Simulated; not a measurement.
# B10Zr6Br6, a composed functional: a self-consistent calculation at fixed positions

Program: an electronic-structure code (development build), plane waves with its own PAW datasets. The cell is a stack of two films. It was generated, and needn't be a real material.

## Input

Lengths are in Å, energies in eV and positions fractional. Keys for the starting density, mixing and convergence are left out.

```yaml
crystal:
  lattice:
    - [3.100996, -0.026972, 0.024672]
    - [-1.067084, 2.926489, 0.005456]
    - [0.319196, 0.193006, 40.859119]
  atoms:
    - { symbol: B, position: [0.44926, 0.392638, 0.026599] }
    - { symbol: B, position: [0.691878, 0.158172, 0.057318] }
    - { symbol: B, position: [0.909108, 0.942795, 0.093006] }
    - { symbol: B, position: [0.120132, 0.751477, 0.134458] }
    - { symbol: B, position: [0.358409, 0.501824, 0.165712] }
    - { symbol: B, position: [0.913337, 0.963992, 0.01359] }
    - { symbol: B, position: [0.09398, 0.712695, 0.048933] }
    - { symbol: B, position: [0.322272, 0.491586, 0.086464] }
    - { symbol: B, position: [0.612772, 0.303024, 0.123397] }
    - { symbol: B, position: [0.808462, 0.050053, 0.162251] }
    - { symbol: Zr, position: [0.418271, 0.25374, 0.353362] }
    - { symbol: Zr, position: [0.066985, 0.58722, 0.62406] }
    - { symbol: Zr, position: [0.756242, 0.953791, 0.895246] }
    - { symbol: Zr, position: [0.048773, 0.626387, 0.284349] }
    - { symbol: Zr, position: [0.732747, 0.923344, 0.555833] }
    - { symbol: Zr, position: [0.440249, 0.312094, 0.825871] }
    - { symbol: Br, position: [0.745352, 0.943605, 0.234106] }
    - { symbol: Br, position: [0.43921, 0.294771, 0.501598] }
    - { symbol: Br, position: [0.12607, 0.635203, 0.768334] }
    - { symbol: Br, position: [0.782062, 0.963267, 0.408109] }
    - { symbol: Br, position: [0.448085, 0.260051, 0.674657] }
    - { symbol: Br, position: [0.085189, 0.611713, 0.944787] }
kpoints:
  mp_grid: { grid: [6, 6, 1], shift: [0.0, 0.5, 0.5] }
magnetization:
  spin_polarized: false
scf:
  occupations: { method: fermi_dirac }
  lower_state_search: "off"
hamiltonian:
  pseudopotentials: { kind: paw }
  xc: { exchange: { rpw86: 0.78, pbe: 0.22 }, correlation: pbe }
total_charge: 1
basis:
  ecutwfc: 420
```

## Result

- Free energy: -43730.1448 eV per cell, -1987.7339 eV per atom (its zero depends on the PAW datasets)
- Energy extrapolated to zero smearing: -43729.9660 eV per cell
- Valence electrons: 143
- k-points at the start of the run: 18
- Spin: not polarised

Electrons near each atom are the smooth valence density's integral over a sphere (radii in Å: B 1.15, Zr 1.40, Br 1.40). The spheres may overlap, only waves up to 11 Å⁻¹ are summed, and the values aren't ionic charges.

| Atom | Electrons |
|---|---|
| B 1 | 2.99 |
| B 2 | 3.22 |
| B 3 | 3.10 |
| B 4 | 3.11 |
| B 5 | 2.92 |
| B 6 | 2.75 |
| B 7 | 3.21 |
| B 8 | 3.00 |
| B 9 | 3.00 |
| B 10 | 2.88 |
| Zr 11 | 9.92 |
| Zr 12 | 9.98 |
| Zr 13 | 10.00 |
| Zr 14 | 10.00 |
| Zr 15 | 9.93 |
| Zr 16 | 9.89 |
| Br 17 | 6.19 |
| Br 18 | 6.10 |
| Br 19 | 6.05 |
| Br 20 | 6.09 |
| Br 21 | 6.16 |
| Br 22 | 6.18 |

Long-wave Fourier components of the smooth valence density, as its integral over the cell times exp(-iG·r), in electrons:

| h k l | d, Å | Re | Im |
|---|---|---|---|
| 0 0 1 | 40.854 | 1.30 | -1.28 |
| 0 0 2 | 20.427 | -1.31 | 1.57 |
| 0 0 3 | 13.618 | 1.78 | 13.9 |
| 0 0 4 | 10.213 | -17.9 | -21.1 |
| 0 0 5 | 8.171 | -3.26 | -1.45 |
| 0 0 6 | 6.809 | -2.09 | -0.01 |
| 0 0 7 | 5.836 | -9.52 | 7.00 |
| 0 0 8 | 5.107 | 3.42 | -18.8 |
| 0 0 9 | 4.539 | -4.43 | -7.48 |
| 0 0 10 | 4.085 | -6.14 | -2.52 |
| 0 0 11 | 3.714 | 8.98 | -0.52 |
| 0 0 12 | 3.405 | 0.81 | 1.53 |
| 0 0 13 | 3.143 | -3.33 | 4.81 |
| 0 0 14 | 2.918 | -0.10 | 13.5 |

This state isn't known to be the ground state.
